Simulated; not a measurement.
# Tl6La2H2NaGa2, PBE: a self-consistent calculation at fixed positions

Program: an electronic-structure code (development build), plane waves with its own PAW datasets. The cell is a stack of two films. It was generated, and needn't be a real material.

## Input

Lengths are in Å, energies in eV and positions fractional. Keys for the starting density, mixing and convergence are left out.

```yaml
crystal:
  lattice:
    - [4.628974, -0.000138, 9.7e-05]
    - [-0.000144, 4.806156, -0.000299]
    - [0.000303, -0.000897, 14.401366]
  atoms:
    - { symbol: Tl, position: [0.774543, 0.434801, 0.095679] }
    - { symbol: Tl, position: [0.79944, 0.424787, 0.46715] }
    - { symbol: Tl, position: [0.758096, 0.917223, 0.276456] }
    - { symbol: Tl, position: [0.775127, 0.928416, 0.651539] }
    - { symbol: Tl, position: [0.271452, 0.945158, 0.094138] }
    - { symbol: Tl, position: [0.257228, 0.911797, 0.461526] }
    - { symbol: La, position: [0.269885, 0.424923, 0.277669] }
    - { symbol: La, position: [0.271673, 0.422459, 0.6477] }
    - { symbol: H, position: [0.925901, 0.083522, 0.950186] }
    - { symbol: H, position: [0.948801, 0.8227, 0.782919] }
    - { symbol: Na, position: [0.422226, 0.945661, 0.872034] }
    - { symbol: Ga, position: [0.948054, 0.408066, 0.947133] }
    - { symbol: Ga, position: [0.931943, 0.484764, 0.782259] }
kpoints:
  mp_grid: { grid: [4, 4, 2], shift: [0.0, 0.0, 0.5] }
magnetization:
  spin_polarized: false
scf:
  occupations: { method: fermi_dirac }
  lower_state_search: "off"
hamiltonian:
  pseudopotentials: { kind: paw }
  xc: pbe
basis:
  ecutwfc: 420
```

## Result

- Free energy: -90248.0465 eV per cell, -6942.1574 eV per atom (its zero depends on the PAW datasets)
- Energy extrapolated to zero smearing: -90247.9321 eV per cell
- Valence electrons: 137
- k-points at the start of the run: 16
- Spin: not polarised

Electrons near each atom are the smooth valence density's integral over a sphere (radii in Å: Tl 1.40, La 1.40, H 0.66, Na 1.40, Ga 1.40). The spheres may overlap, only waves up to 11 Å⁻¹ are summed, and the values aren't ionic charges.

| Atom | Electrons |
|---|---|
| Tl 1 | 11.44 |
| Tl 2 | 11.28 |
| Tl 3 | 11.34 |
| Tl 4 | 11.36 |
| Tl 5 | 11.25 |
| Tl 6 | 11.27 |
| La 7 | 8.19 |
| La 8 | 8.33 |
| H 9 | 0.68 |
| H 10 | 0.66 |
| Na 11 | 8.18 |
| Ga 12 | 12.39 |
| Ga 13 | 12.38 |

Long-wave Fourier components of the smooth valence density, as its integral over the cell times exp(-iG·r), in electrons:

| h k l | d, Å | Re | Im |
|---|---|---|---|
| 0 0 1 | 14.401 | 0.69 | 0.44 |
| 0 0 2 | 7.201 | 1.57 | -2.58 |
| 0 1 0 | 4.806 | -7.06 | -1.33 |
| 0 0 3 | 4.801 | -1.39 | -6.14 |
| 1 0 0 | 4.629 | 18.2 | 10.5 |
| 0 1 -1 | 4.559 | -7.52 | 2.03 |
| 0 1 1 | 4.559 | -4.86 | -14.4 |
| 1 0 1 | 4.407 | 2.22 | 9.89 |
| 1 0 -1 | 4.407 | 8.48 | -8.99 |
| 0 1 -2 | 3.998 | -1.91 | -2.84 |
| 0 1 2 | 3.997 | -0.44 | -10.0 |
| 1 0 2 | 3.894 | 3.20 | -1.45 |
| 1 0 -2 | 3.894 | -0.65 | -9.69 |
| 0 0 4 | 3.600 | 0.82 | 3.08 |

This state isn't known to be the ground state.
